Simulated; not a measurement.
# Ho2Br4, r2SCAN: a self-consistent calculation at fixed positions

Program: an electronic-structure code (development build), plane waves with its own PAW datasets. The cell is a known structure type with other elements put in, then strained and with its atoms displaced. It was generated, and needn't be a real material.

## Input

Lengths are in Å, energies in eV and positions fractional. Keys for the starting density, mixing and convergence are left out.

```yaml
crystal:
  lattice:
    - [6.598331, 0.086556, 0.050528]
    - [0.090472, 6.904453, 0.004912]
    - [0.033304, 0.003097, 4.277747]
  atoms:
    - { symbol: Ho, position: [0.028572, 0.97183, 0.055695] }
    - { symbol: Ho, position: [0.498449, 0.510352, 0.484563] }
    - { symbol: Br, position: [0.270999, 0.300147, 0.034904] }
    - { symbol: Br, position: [0.722714, 0.645492, 0.012594] }
    - { symbol: Br, position: [0.7701, 0.16082, 0.461085] }
    - { symbol: Br, position: [0.23408, 0.864098, 0.569537] }
kpoints:
  mp_grid: { grid: [3, 3, 4], shift: [0.5, 0.5, 0.0] }
magnetization:
  spin_polarized: false
scf:
  occupations: { method: fermi_dirac, width: 0.0711 }
  lower_state_search: standard
hamiltonian:
  pseudopotentials: { kind: paw }
  xc: r2scan
basis:
  ecutwfc: 500
```

## Result

- Free energy: -33839.1076 eV per cell, -5639.8513 eV per atom (its zero depends on the PAW datasets)
- Energy extrapolated to zero smearing: -33838.8281 eV per cell
- Valence electrons: 70
- k-points at the start of the run: 19
- Spin: not polarised

Electrons near each atom are the smooth valence density's integral over a sphere (radii in Å: Ho 1.40, Br 1.40). The spheres may overlap, only waves up to 11 Å⁻¹ are summed, and the values aren't ionic charges.

| Atom | Electrons |
|---|---|
| Ho 1 | 19.08 |
| Ho 2 | 18.98 |
| Br 3 | 6.17 |
| Br 4 | 6.21 |
| Br 5 | 6.17 |
| Br 6 | 6.29 |

Long-wave Fourier components of the smooth valence density, as its integral over the cell times exp(-iG·r), in electrons:

| h k l | d, Å | Re | Im |
|---|---|---|---|
| 0 1 0 | 6.903 | 1.38 | 2.93 |
| 1 0 0 | 6.596 | -0.74 | -3.52 |
| 1 1 0 | 4.832 | 34.9 | -3.34 |
| 1 -1 0 | 4.708 | 34.9 | -6.51 |
| 0 0 1 | 4.277 | -0.45 | -7.79 |
| 0 1 1 | 3.638 | 19.8 | -1.11 |
| 0 1 -1 | 3.634 | 23.0 | 4.18 |
| 1 0 1 | 3.614 | 28.3 | -6.05 |
| 1 0 -1 | 3.564 | 25.9 | 0.82 |
| 0 2 0 | 3.451 | 22.8 | 2.21 |
| 2 0 0 | 3.298 | 15.1 | -5.00 |
| 1 1 1 | 3.222 | -10.1 | -4.98 |
| 1 1 -1 | 3.184 | -12.1 | 5.15 |
| 1 -1 1 | 3.182 | 8.65 | -13.7 |

This state isn't known to be the ground state.
